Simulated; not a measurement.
# PbFe2Sb4, ωPBEh: a self-consistent calculation at fixed positions

Program: an electronic-structure code (development build), plane waves with its own PAW datasets. The cell is a known structure type with other elements put in, at an estimated volume. It was generated, and needn't be a real material.

## Input

Lengths are in Å, energies in eV and positions fractional. Keys for the starting density, mixing and convergence are left out.

```yaml
crystal:
  lattice:
    - [4.549301, 0.0, 0.0]
    - [-2.27465, 3.939813, 0.0]
    - [-2.27465, 1.313267, 10.996443]
  atoms:
    - { symbol: Pb, position: [0.0, 0.0, 0.0] }
    - { symbol: Fe, position: [0.215, 0.785, 0.645] }
    - { symbol: Fe, position: [0.785, 0.215, 0.355] }
    - { symbol: Sb, position: [0.2925, 0.7075, 0.8775] }
    - { symbol: Sb, position: [0.7075, 0.2925, 0.1225] }
    - { symbol: Sb, position: [0.1292, 0.8708, 0.3876] }
    - { symbol: Sb, position: [0.8708, 0.1292, 0.6124] }
kpoints:
  mp_grid: { grid: [3, 3, 1], shift: [0, 0, 0] }
magnetization:
  spin_polarized: false
scf:
  occupations: { method: gaussian, width: 0.1388 }
hamiltonian:
  pseudopotentials: { kind: paw }
  xc: wpbeh
basis:
  ecutwfc: 420
```

## Result

The hybrid ran on the mesh above. Its free energy and density were then corrected to a 5×5×2 mesh, by adding the change that a PBE run showed between the two meshes.

- Free energy: -46792.5057 eV per cell, -6684.6437 eV per atom (its zero depends on the PAW datasets)
- Valence electrons: 106
- k-points at the start of the run: 4
- Spin: not polarised

Electrons near each atom are the smooth valence density's integral over a sphere (radii in Å: Pb 1.40, Fe 1.40, Sb 1.40). The spheres may overlap, only waves up to 11 Å⁻¹ are summed, and the values aren't ionic charges.

| Atom | Electrons |
|---|---|
| Pb 1 | 12.14 |
| Fe 2 | 15.54 |
| Fe 3 | 15.54 |
| Sb 4 | 13.08 |
| Sb 5 | 13.08 |
| Sb 6 | 13.05 |
| Sb 7 | 13.05 |

Long-wave Fourier components of the smooth valence density, as its integral over the cell times exp(-iG·r), in electrons:

| h k l | d, Å | Re | Im |
|---|---|---|---|
| 0 0 1 | 10.996 | -7.11 | 0.00 |
| 0 0 2 | 5.498 | 8.80 | 0.00 |
| 0 1 0 | 3.912 | 24.0 | 0.00 |
| 1 -1 -1 | 3.912 | 24.1 | 0.00 |
| 1 0 0 | 3.912 | 24.0 | 0.00 |
| 0 1 1 | 3.832 | -33.3 | 0.00 |
| 1 0 -1 | 3.832 | -33.3 | 0.00 |
| 1 -1 0 | 3.832 | -33.3 | 0.00 |
| 0 0 3 | 3.666 | 29.1 | 0.00 |
| 0 1 -1 | 3.555 | 14.5 | 0.00 |
| 1 0 1 | 3.555 | 14.5 | 0.00 |
| 1 -1 -2 | 3.555 | 14.3 | 0.00 |
| 0 1 2 | 3.383 | -0.49 | 0.00 |
| 1 -1 1 | 3.383 | -0.69 | 0.00 |

This state isn't known to be the ground state.
